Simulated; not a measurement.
# Cl2B2N2H10, PBE: a self-consistent calculation at fixed positions

Program: an electronic-structure code (development build), plane waves with its own PAW datasets. The cell is a slab in vacuum. It was generated, and needn't be a real material.

## Input

Lengths are in Å, energies in eV and positions fractional. Keys for the starting density, mixing and convergence are left out.

```yaml
crystal:
  lattice:
    - [4.536559, 0.0, 0.0]
    - [0.630572, -4.318579, 0.0]
    - [0.0, 0.0, 19.321519]
  atoms:
    - { symbol: Cl, position: [0.304098, 0.662432, 0.160973] }
    - { symbol: Cl, position: [0.562919, 0.364229, 0.375243] }
    - { symbol: B, position: [0.124938, 0.855932, 0.082558] }
    - { symbol: B, position: [0.795433, 0.153306, 0.297939] }
    - { symbol: "N", position: [0.871792, 0.107065, 0.113817] }
    - { symbol: "N", position: [0.030738, 0.918077, 0.328173] }
    - { symbol: H, position: [0.306215, 0.972004, 0.052949] }
    - { symbol: H, position: [0.615477, 0.043912, 0.270207] }
    - { symbol: H, position: [0.020689, 0.689387, 0.053976] }
    - { symbol: H, position: [0.907822, 0.329527, 0.26961] }
    - { symbol: H, position: [0.768815, 0.209345, 0.073742] }
    - { symbol: H, position: [0.145829, 0.802119, 0.28845] }
    - { symbol: H, position: [0.710526, 0.021791, 0.143635] }
    - { symbol: H, position: [0.17607, 0.006338, 0.358094] }
    - { symbol: H, position: [0.958861, 0.265406, 0.143904] }
    - { symbol: H, position: [0.931298, 0.762167, 0.357945] }
kpoints:
  mp_grid: { grid: [4, 4, 1], shift: [0.0, 0.5, 0.0] }
magnetization:
  spin_polarized: false
scf:
  occupations: { method: fermi_dirac }
  lower_state_search: "off"
hamiltonian:
  pseudopotentials: { kind: paw }
  xc: pbe
basis:
  ecutwfc: 420
```

## Result

- Free energy: -3404.2569 eV per cell, -212.7661 eV per atom (its zero depends on the PAW datasets)
- Energy extrapolated to zero smearing: -3404.2569 eV per cell
- Valence electrons: 40
- k-points at the start of the run: 8
- Spin: not polarised

Electrons near each atom are the smooth valence density's integral over a sphere (radii in Å: Cl 1.28, B 1.15, N 1.02, H 0.66). The spheres may overlap, only waves up to 11 Å⁻¹ are summed, and the values aren't ionic charges.

| Atom | Electrons |
|---|---|
| Cl 1 | 6.34 |
| Cl 2 | 6.27 |
| B 3 | 3.85 |
| B 4 | 3.93 |
| N 5 | 5.62 |
| N 6 | 5.68 |
| H 7 | 0.82 |
| H 8 | 0.85 |
| H 9 | 0.91 |
| H 10 | 0.87 |
| H 11 | 1.03 |
| H 12 | 0.94 |
| H 13 | 0.90 |
| H 14 | 0.99 |
| H 15 | 0.93 |
| H 16 | 0.90 |

Long-wave Fourier components of the smooth valence density, as its integral over the cell times exp(-iG·r), in electrons:

| h k l | d, Å | Re | Im |
|---|---|---|---|
| 0 0 1 | 19.322 | 4.09 | -29.6 |
| 0 0 2 | 9.661 | -7.16 | -1.94 |
| 0 0 3 | 6.441 | 4.67 | -10.8 |
| 0 0 4 | 4.830 | -15.2 | -8.72 |
| 1 0 0 | 4.489 | 5.18 | 0.67 |
| 1 0 1 | 4.372 | 4.75 | -6.55 |
| 1 0 -1 | 4.372 | 3.33 | 1.09 |
| 0 1 0 | 4.319 | 5.99 | -0.30 |
| 0 1 1 | 4.215 | 2.68 | -1.04 |
| 0 1 -1 | 4.215 | 3.11 | 7.66 |
| 1 0 2 | 4.071 | -4.69 | -3.61 |
| 1 0 -2 | 4.071 | 2.43 | 2.75 |
| 0 1 2 | 3.943 | 2.81 | -1.96 |
| 0 1 -2 | 3.943 | -4.95 | 1.28 |

This state isn't known to be the ground state.
